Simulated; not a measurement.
# Bi2O4ISm, PBE: a self-consistent calculation at fixed positions

Program: an electronic-structure code (development build), plane waves with its own PAW datasets. The cell is a slab in vacuum. It was generated, and needn't be a real material.

## Input

Lengths are in Å, energies in eV and positions fractional. Keys for the starting density, mixing and convergence are left out.

```yaml
crystal:
  lattice:
    - [5.51849, 0.0, 0.0]
    - [2.975032, 9.93477, 0.0]
    - [0.0, 0.0, 13.778149]
  atoms:
    - { symbol: Bi, position: [0.212113, 0.687228, 0.114551] }
    - { symbol: Bi, position: [0.451152, 0.255746, 0.030312] }
    - { symbol: O, position: [0.905591, 0.83354, 0.047599] }
    - { symbol: O, position: [0.393396, 0.833054, 0.041652] }
    - { symbol: O, position: [0.768683, 0.099271, 0.103981] }
    - { symbol: O, position: [0.25453, 0.09961, 0.101617] }
    - { symbol: I, position: [0.830302, 0.474182, 0.071093] }
    - { symbol: Sm, position: [0.598305, 0.925791, 0.170454] }
kpoints:
  mp_grid: { grid: [4, 2, 1], shift: [0.0, 0.0, 0.0] }
magnetization:
  spin_polarized: false
scf:
  occupations: { method: fermi_dirac }
  lower_state_search: "off"
hamiltonian:
  pseudopotentials: { kind: paw }
  xc: pbe
basis:
  ecutwfc: 420
```

## Result

- Free energy: -42810.3904 eV per cell, -5351.2988 eV per atom (its zero depends on the PAW datasets)
- Energy extrapolated to zero smearing: -42809.9542 eV per cell
- Valence electrons: 87
- k-points at the start of the run: 6
- Spin: not polarised

Electrons near each atom are the smooth valence density's integral over a sphere (radii in Å: Bi 1.40, O 0.95, I 1.40, Sm 1.40). The spheres may overlap, only waves up to 11 Å⁻¹ are summed, and the values aren't ionic charges.

| Atom | Electrons |
|---|---|
| Bi 1 | 12.72 |
| Bi 2 | 12.54 |
| O 3 | 5.45 |
| O 4 | 5.39 |
| O 5 | 5.41 |
| O 6 | 5.37 |
| I 7 | 15.03 |
| Sm 8 | 13.63 |

Long-wave Fourier components of the smooth valence density, as its integral over the cell times exp(-iG·r), in electrons:

| h k l | d, Å | Re | Im |
|---|---|---|---|
| 0 0 1 | 13.778 | 68.5 | -43.1 |
| 0 1 0 | 9.935 | 7.01 | 6.33 |
| 0 1 1 | 8.058 | 9.75 | -6.76 |
| 0 1 -1 | 8.058 | -7.23 | 9.63 |
| 0 0 2 | 6.889 | 28.9 | -58.4 |
| 0 1 2 | 5.661 | -0.33 | -13.3 |
| 0 1 -2 | 5.661 | -16.9 | -1.82 |
| 1 1 0 | 5.346 | -9.87 | 6.20 |
| 1 0 0 | 5.287 | -10.7 | 4.39 |
| 1 1 1 | 4.984 | -2.87 | 11.0 |
| 1 1 -1 | 4.984 | -7.89 | -2.19 |
| 0 2 0 | 4.967 | -0.96 | 5.92 |
| 1 0 1 | 4.936 | -3.12 | 7.69 |
| 1 0 -1 | 4.936 | -10.1 | -3.12 |

This state isn't known to be the ground state.
